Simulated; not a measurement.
# PdBa, a composed functional: a self-consistent calculation at fixed positions

Program: an electronic-structure code (development build), plane waves with its own PAW datasets. The cell is a known structure type with other elements put in, at an estimated volume. It was generated, and needn't be a real material.

## Input

Lengths are in Å, energies in eV and positions fractional. Keys for the starting density, mixing and convergence are left out.

```yaml
crystal:
  lattice:
    - [3.908484, 0.0, 0.0]
    - [0.0, 3.908484, 0.0]
    - [0.0, 0.0, 3.908484]
  atoms:
    - { symbol: Pd, position: [0.0, 0.0, 0.0] }
    - { symbol: Ba, position: [0.5, 0.5, 0.5] }
kpoints:
  mp_grid: { grid: [5, 5, 5], shift: [0.5, 0.5, 0.5] }
magnetization:
  spin_polarized: false
scf:
  occupations: { method: fermi_dirac }
  lower_state_search: "off"
hamiltonian:
  pseudopotentials: { kind: paw }
  xc: { exchange: { rpw86: 0.29, b88: 0.71 }, correlation: pbe }
basis:
  ecutwfc: 420
```

## Result

- Free energy: -12982.1194 eV per cell, -6491.0597 eV per atom (its zero depends on the PAW datasets)
- Energy extrapolated to zero smearing: -12982.0986 eV per cell
- Valence electrons: 28
- k-points at the start of the run: 10
- Spin: not polarised

Electrons near each atom are the smooth valence density's integral over a sphere (radii in Å: Pd 1.40, Ba 1.40). The spheres may overlap, only waves up to 11 Å⁻¹ are summed, and the values aren't ionic charges.

| Atom | Electrons |
|---|---|
| Pd 1 | 17.18 |
| Ba 2 | 7.39 |

Long-wave Fourier components of the smooth valence density, as the integral over the cell of the density times exp(-iG·r), in electrons:

| h k l | d, Å | Re | Im |
|---|---|---|---|
| 0 0 1 | 3.909 | 8.87 | 0.00 |
| 0 1 0 | 3.909 | 8.87 | 0.00 |
| 1 0 0 | 3.909 | 8.87 | 0.00 |
| 0 1 1 | 2.764 | 13.8 | 0.00 |
| 0 1 -1 | 2.764 | 13.8 | 0.00 |
| 1 0 1 | 2.764 | 13.8 | 0.00 |
| 1 0 -1 | 2.764 | 13.8 | 0.00 |
| 1 1 0 | 2.764 | 13.8 | 0.00 |
| 1 -1 0 | 2.764 | 13.8 | 0.00 |
| 1 1 1 | 2.257 | 7.02 | 0.00 |
| 1 1 -1 | 2.257 | 7.02 | 0.00 |
| 1 -1 1 | 2.257 | 7.02 | 0.00 |
| 1 -1 -1 | 2.257 | 7.02 | 0.00 |
| 0 0 2 | 1.954 | 7.94 | 0.00 |

This state isn't known to be the ground state.
